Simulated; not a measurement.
# LaCu2, a composed functional: a self-consistent calculation at fixed positions

Program: an electronic-structure code (development build), plane waves with its own PAW datasets. The cell is disordered. It was generated, and needn't be a real material.

## Input

Lengths are in Å, energies in eV and positions fractional. Keys for the starting density, mixing and convergence are left out.

```yaml
crystal:
  lattice:
    - [3.825668, 0.393516, 0.863809]
    - [0.377796, 4.729149, -0.368154]
    - [0.978692, 0.296353, 3.774608]
  atoms:
    - { symbol: La, position: [0.067707, 0.68442, 0.709375] }
    - { symbol: Cu, position: [0.877111, 0.149072, 0.326205] }
    - { symbol: Cu, position: [0.496134, 0.313484, 0.006906] }
kpoints:
  mp_grid: { grid: [5, 4, 5], shift: [0.0, 0.0, 0.0] }
magnetization:
  spin_polarized: false
scf:
  occupations: { method: fermi_dirac, width: 0.0309 }
  lower_state_search: "off"
hamiltonian:
  pseudopotentials: { kind: paw }
  xc:
    exchange: { pbe: { weight: 1.0, kappa: 1.288, mu: 0.1638 } }
    correlation: pbesol
basis:
  ecutwfc: 420
```

## Result

- Free energy: -19426.0934 eV per cell, -6475.3645 eV per atom (its zero depends on the PAW datasets)
- Energy extrapolated to zero smearing: -19426.0886 eV per cell
- Valence electrons: 49
- k-points at the start of the run: 51
- Spin: not polarised

Electrons near each atom are the smooth valence density's integral over a sphere (radii in Å: La 1.40, Cu 1.40). The spheres may overlap, only waves up to 11 Å⁻¹ are summed, and the values aren't ionic charges.

| Atom | Electrons |
|---|---|
| La 1 | 8.22 |
| Cu 2 | 18.54 |
| Cu 3 | 18.63 |

Long-wave Fourier components of the smooth valence density, as its integral over the cell times exp(-iG·r), in electrons:

| h k l | d, Å | Re | Im |
|---|---|---|---|
| 0 1 0 | 4.689 | 0.65 | -22.8 |
| 0 0 1 | 3.462 | 7.08 | -9.58 |
| 1 0 0 | 3.446 | 0.13 | 8.32 |
| 1 0 1 | 3.338 | -10.1 | -9.66 |
| 1 1 0 | 3.032 | 19.9 | 15.3 |
| 0 1 -1 | 2.869 | 4.89 | 0.05 |
| 1 1 1 | 2.866 | -6.26 | 0.71 |
| 0 1 1 | 2.708 | -22.2 | -16.6 |
| 1 -1 1 | 2.594 | 20.3 | -18.7 |
| 1 -1 0 | 2.576 | 1.49 | -0.92 |
| 0 2 0 | 2.345 | -14.1 | -4.75 |
| 1 2 0 | 2.111 | 12.1 | -19.4 |
| 1 2 1 | 2.021 | -2.72 | -9.45 |
| 1 0 -1 | 2.018 | -23.1 | 1.67 |

This state isn't known to be the ground state.
